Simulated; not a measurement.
# Au, r2SCAN0: a self-consistent calculation at fixed positions

Program: an electronic-structure code (development build), plane waves with its own PAW datasets. The system is an isolated atom, molecule or cluster in a periodic box.

## Input

Lengths are in Å, energies in eV and positions fractional. Keys for the starting density, mixing and convergence are left out.

```yaml
crystal:
  lattice:
    - [9.779076, 0.0, 0.0]
    - [0.0, 9.246818, 0.0]
    - [0.0, 0.0, 9.143119]
  atoms:
    - { symbol: Au, position: [0.5, 0.5, 0.5], spin: 1.0 }
kpoints:
  mp_grid: { grid: [1, 1, 1], shift: [0, 0, 0] }
magnetization:
  spin_polarized: true
scf:
  occupations: { method: fermi_dirac, width: 0.0363 }
hamiltonian:
  pseudopotentials: { kind: paw }
  xc: r2scan0
basis:
  ecutwfc: 500
```

## Result

- Free energy: -13157.3822 eV per cell, -13157.3822 eV per atom (its zero depends on the PAW datasets)
- Valence electrons: 19
- k-points at the start of the run: 1
- Spin: collinear
- Total spin moment of the cell: about 1.0 μB

Electrons near each atom are the smooth valence density's integral over a sphere (radii in Å: Au 1.40). The spheres may overlap, only waves up to 11 Å⁻¹ are summed, and the values aren't ionic charges. The spin moments are the program's own, from other spheres that don't overlap.

| Atom | Electrons | Spin moment, μB |
|---|---|---|
| Au 1 | 17.61 | 1.00 |

Long-wave Fourier components of the smooth valence density, as its integral over the cell times exp(-iG·r), in electrons:

| h k l | d, Å | Re | Im |
|---|---|---|---|
| 1 0 0 | 9.779 | -18.1 | 0.00 |
| 0 1 0 | 9.247 | -18.0 | 0.00 |
| 0 0 1 | 9.143 | -17.9 | 0.00 |
| 1 1 0 | 6.719 | 17.1 | 0.00 |
| 1 -1 0 | 6.719 | 17.1 | 0.00 |
| 1 0 1 | 6.679 | 17.1 | 0.00 |
| 1 0 -1 | 6.679 | 17.1 | 0.00 |
| 0 1 1 | 6.502 | 17.0 | 0.00 |
| 0 1 -1 | 6.502 | 17.0 | 0.00 |
| 1 1 1 | 5.414 | -16.2 | 0.00 |
| 1 1 -1 | 5.414 | -16.2 | 0.00 |
| 1 -1 1 | 5.414 | -16.2 | 0.00 |
| 1 -1 -1 | 5.414 | -16.2 | 0.00 |
| 2 0 0 | 4.889 | 15.7 | 0.00 |

This state isn't known to be the ground state.
